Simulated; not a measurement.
# Lu2S2, a composed functional: a self-consistent calculation at fixed positions

Program: an electronic-structure code (development build), plane waves with its own PAW datasets. The cell is a known structure type with other elements put in, then strained and with its atoms displaced. It was generated, and needn't be a real material.

## Input

Lengths are in Å, energies in eV and positions fractional. Keys for the starting density, mixing and convergence are left out.

```yaml
crystal:
  lattice:
    - [1.809168, 3.041911, -0.036459]
    - [-1.710618, 2.985014, -0.03891]
    - [0.004783, -0.084919, 6.980557]
  atoms:
    - { symbol: Lu, position: [0.023288, 0.010905, 0.991241] }
    - { symbol: Lu, position: [0.951401, 0.013911, 0.491182] }
    - { symbol: S, position: [0.335643, 0.30981, 0.266219] }
    - { symbol: S, position: [0.677537, 0.648126, 0.758254] }
kpoints:
  mp_grid: { grid: [4, 4, 2], shift: [0, 0, 0] }
magnetization:
  spin_polarized: false
scf:
  occupations: { method: fermi_dirac }
hamiltonian:
  pseudopotentials: { kind: paw }
  xc:
    exchange: pbe
    correlation: pbe
    exx: { coeff: 0.275, omega: 0.102 }
basis:
  ecutwfc: 420
```

## Result

The hybrid ran on the mesh above. Its free energy and density were then corrected to a 6×6×3 mesh, by adding the change that a PBE run showed between the two meshes.

- Free energy: -31276.4215 eV per cell, -7819.1054 eV per atom (its zero depends on the PAW datasets)
- Valence electrons: 62
- k-points at the start of the run: 20
- Spin: not polarised

Electrons near each atom are the smooth valence density's integral over a sphere (radii in Å: Lu 1.40, S 1.32). The spheres may overlap, only waves up to 11 Å⁻¹ are summed, and the values aren't ionic charges.

| Atom | Electrons |
|---|---|
| Lu 1 | 23.09 |
| Lu 2 | 23.14 |
| S 3 | 5.65 |
| S 4 | 5.64 |

Long-wave Fourier components of the smooth valence density, as the integral over the cell of the density times exp(-iG·r), in electrons:

| h k l | d, Å | Re | Im |
|---|---|---|---|
| 0 0 1 | 6.979 | -0.26 | 0.02 |
| 0 0 2 | 3.490 | 30.4 | 5.22 |
| 1 0 0 | 3.082 | 31.4 | 2.82 |
| 1 1 0 | 3.012 | 30.9 | -0.20 |
| 0 1 0 | 2.996 | 31.8 | -3.05 |
| 1 0 -1 | 2.831 | 4.45 | -7.33 |
| 1 0 1 | 2.808 | -3.08 | -6.89 |
| 1 1 -1 | 2.790 | -4.19 | -7.71 |
| 0 1 -1 | 2.767 | 3.98 | 1.16 |
| 1 1 1 | 2.741 | 4.24 | -6.93 |
| 0 1 1 | 2.739 | -3.85 | 0.06 |
| 0 0 3 | 2.326 | 0.24 | -0.06 |
| 1 0 -2 | 2.323 | 29.3 | -0.69 |
| 1 1 -2 | 2.308 | 29.4 | -2.64 |

This state isn't known to be the ground state.
